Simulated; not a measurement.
# Pt4Ge4, r2SCAN: a self-consistent calculation at fixed positions

Program: an electronic-structure code (development build), plane waves with its own PAW datasets. The cell is strained, with displaced atoms. It was generated, and needn't be a real material.

## Input

Lengths are in Å, energies in eV and positions fractional. Keys for the starting density, mixing and convergence are left out.

```yaml
crystal:
  lattice:
    - [5.900927, -0.001483, -0.004095]
    - [-0.001396, 5.538175, -0.003041]
    - [-0.002489, -0.001963, 3.585657]
  atoms:
    - { symbol: Pt, position: [0.185518, 0.990991, 0.234846] }
    - { symbol: Pt, position: [0.800555, 0.977818, 0.752078] }
    - { symbol: Pt, position: [0.685531, 0.491077, 0.739903] }
    - { symbol: Pt, position: [0.30213, 0.495205, 0.245885] }
    - { symbol: Ge, position: [0.579095, 0.216274, 0.253025] }
    - { symbol: Ge, position: [0.413112, 0.835009, 0.766606] }
    - { symbol: Ge, position: [0.092774, 0.339595, 0.731694] }
    - { symbol: Ge, position: [0.916438, 0.688893, 0.239396] }
kpoints:
  mp_grid: { grid: [3, 3, 5], shift: [0.5, 0.0, 0.0] }
magnetization:
  spin_polarized: false
scf:
  occupations: { method: fermi_dirac, width: 0.0207 }
  lower_state_search: "off"
hamiltonian:
  pseudopotentials: { kind: paw }
  xc: r2scan
basis:
  ecutwfc: 500
```

## Result

- Free energy: -67360.5527 eV per cell, -8420.0691 eV per atom (its zero depends on the PAW datasets)
- Energy extrapolated to zero smearing: -67360.5511 eV per cell
- Valence electrons: 128
- k-points at the start of the run: 23
- Spin: not polarised

Electrons near each atom are the smooth valence density's integral over a sphere (radii in Å: Pt 1.40, Ge 1.40). The spheres may overlap, only waves up to 11 Å⁻¹ are summed, and the values aren't ionic charges.

| Atom | Electrons |
|---|---|
| Pt 1 | 17.45 |
| Pt 2 | 17.39 |
| Pt 3 | 17.48 |
| Pt 4 | 17.58 |
| Ge 5 | 13.65 |
| Ge 6 | 13.53 |
| Ge 7 | 13.50 |
| Ge 8 | 13.65 |

Long-wave Fourier components of the smooth valence density, as its integral over the cell times exp(-iG·r), in electrons:

| h k l | d, Å | Re | Im |
|---|---|---|---|
| 1 0 0 | 5.901 | -0.56 | -1.06 |
| 0 1 0 | 5.538 | -2.43 | 1.25 |
| 1 -1 0 | 4.039 | 4.60 | -3.71 |
| 1 1 0 | 4.037 | 2.67 | 3.83 |
| 0 0 1 | 3.586 | 1.28 | -0.09 |
| 1 0 -1 | 3.066 | 21.0 | 0.31 |
| 1 0 1 | 3.062 | -21.8 | -3.17 |
| 0 1 -1 | 3.011 | 3.72 | 1.35 |
| 0 1 1 | 3.008 | 1.15 | 4.03 |
| 2 0 0 | 2.950 | -13.8 | -2.68 |
| 0 2 0 | 2.769 | 16.3 | 12.0 |
| 1 1 -1 | 2.683 | -26.0 | 4.39 |
| 1 -1 -1 | 2.682 | 28.2 | 1.23 |
| 1 -1 1 | 2.681 | -29.0 | -3.24 |

This state isn't known to be the ground state.
